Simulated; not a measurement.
# PtSb2, HSE06: a self-consistent calculation at fixed positions

Program: an electronic-structure code (development build), plane waves with its own PAW datasets. The cell is a known structure type with other elements put in, at an estimated volume. It was generated, and needn't be a real material.

## Input

Lengths are in Å, energies in eV and positions fractional. Keys for the starting density, mixing and convergence are left out.

```yaml
crystal:
  lattice:
    - [1.905048, 3.299638, 0.0]
    - [-1.905048, 3.299638, 0.0]
    - [0.0, 0.0, 4.941722]
  atoms:
    - { symbol: Pt, position: [0.0, 0.0, 0.0] }
    - { symbol: Sb, position: [0.33333, 0.33334, 0.25] }
    - { symbol: Sb, position: [0.66667, 0.66666, 0.75] }
kpoints:
  mp_grid: { grid: [3, 3, 2], shift: [0, 0, 0] }
magnetization:
  spin_polarized: false
scf:
  occupations: { method: cold, width: 0.1426 }
hamiltonian:
  pseudopotentials: { kind: paw }
  xc: hse06
basis:
  ecutwfc: 420
```

## Result

The hybrid ran on the mesh above. Its free energy and density were then corrected to a 6×6×4 mesh, by adding the change that a PBE run showed between the two meshes.

- Free energy: -25503.0955 eV per cell, -8501.0318 eV per atom (its zero depends on the PAW datasets)
- Valence electrons: 48
- k-points at the start of the run: 6
- Spin: not polarised

Electrons near each atom are the smooth valence density's integral over a sphere (radii in Å: Pt 1.40, Sb 1.40). The spheres may overlap, only waves up to 11 Å⁻¹ are summed, and the values aren't ionic charges.

| Atom | Electrons |
|---|---|
| Pt 1 | 17.67 |
| Sb 2 | 13.35 |
| Sb 3 | 13.35 |

Long-wave Fourier components of the smooth valence density, as its integral over the cell times exp(-iG·r), in electrons:

| h k l | d, Å | Re | Im |
|---|---|---|---|
| 0 0 1 | 4.942 | 14.8 | 0.00 |
| 0 1 0 | 3.300 | 2.32 | 0.00 |
| 1 1 0 | 3.300 | 2.32 | 0.00 |
| 1 0 0 | 3.300 | 2.32 | 0.00 |
| 0 1 1 | 2.744 | -4.23 | 0.00 |
| 0 1 -1 | 2.744 | 24.1 | 0.00 |
| 1 1 1 | 2.744 | 24.1 | 0.00 |
| 1 1 -1 | 2.744 | -4.23 | 0.00 |
| 1 0 1 | 2.744 | -4.23 | 0.00 |
| 1 0 -1 | 2.744 | 24.1 | 0.00 |
| 0 0 2 | 2.471 | -6.03 | 0.00 |
| 0 1 2 | 1.978 | 12.0 | 0.00 |
| 0 1 -2 | 1.978 | 12.0 | 0.00 |
| 1 0 2 | 1.978 | 12.0 | 0.00 |

This state isn't known to be the ground state.
